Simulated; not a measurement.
# SeNa2, PBEsol with spin-orbit coupling: a self-consistent calculation at fixed positions

Program: an electronic-structure code (development build), plane waves with its own PAW datasets. The cell is strained, with displaced atoms. It was generated, and needn't be a real material.

## Input

Lengths are in Å, energies in eV and positions fractional. Keys for the starting density, mixing and convergence are left out.

```yaml
crystal:
  lattice:
    - [-0.000279, 3.422638, 3.418798]
    - [3.418072, -0.001726, 3.420245]
    - [3.416563, 3.422575, -0.000217]
  atoms:
    - { symbol: Se, position: [0.990384, 0.982355, 0.0115] }
    - { symbol: Na, position: [0.259356, 0.260931, 0.243384] }
    - { symbol: Na, position: [0.754424, 0.688232, 0.761201] }
kpoints:
  mp_grid: { grid: [5, 5, 5], shift: [0.0, 0.0, 0.0] }
magnetization:
  noncollinear: true
  spin_orbit: true
scf:
  occupations: { method: fermi_dirac, width: 0.0266 }
hamiltonian:
  pseudopotentials: { kind: paw_fr }
  xc: pbesol
basis:
  ecutwfc: 420
```

## Result

- Free energy: -8379.1984 eV per cell, -2793.0661 eV per atom (its zero depends on the PAW datasets)
- Energy extrapolated to zero smearing: -8379.1984 eV per cell
- Valence electrons: 34
- k-points at the start of the run: 63
- Spin: spinor wavefunctions, with every site's spin moment under 0.01 μB

Electrons near each atom are the smooth valence density's integral over a sphere (radii in Å: Se 1.40, Na 1.40). The spheres may overlap, only waves up to 11 Å⁻¹ are summed, and the values aren't ionic charges.

| Atom | Electrons |
|---|---|
| Se 1 | 15.03 |
| Na 2 | 8.27 |
| Na 3 | 8.28 |

Long-wave Fourier components of the smooth valence density, as its integral over the cell times exp(-iG·r), in electrons:

| h k l | d, Å | Re | Im |
|---|---|---|---|
| 0 1 0 | 3.951 | 9.47 | 0.89 |
| 1 0 0 | 3.949 | 12.6 | 0.79 |
| 0 0 1 | 3.949 | 13.6 | -0.94 |
| 1 1 1 | 3.948 | 15.4 | 1.54 |
| 1 0 1 | 3.424 | -2.07 | 0.67 |
| 1 1 0 | 3.420 | -1.78 | 0.45 |
| 0 1 1 | 3.417 | -1.77 | -1.54 |
| 0 1 -1 | 2.420 | 20.4 | 3.67 |
| 1 -1 0 | 2.419 | 20.7 | -2.83 |
| 2 1 1 | 2.419 | 20.9 | 2.16 |
| 1 1 2 | 2.418 | 21.1 | 1.29 |
| 1 2 1 | 2.418 | 19.6 | 4.76 |
| 1 0 -1 | 2.417 | 21.1 | 0.87 |
| 1 -1 1 | 2.064 | 10.7 | -1.59 |

This state isn't known to be the ground state.
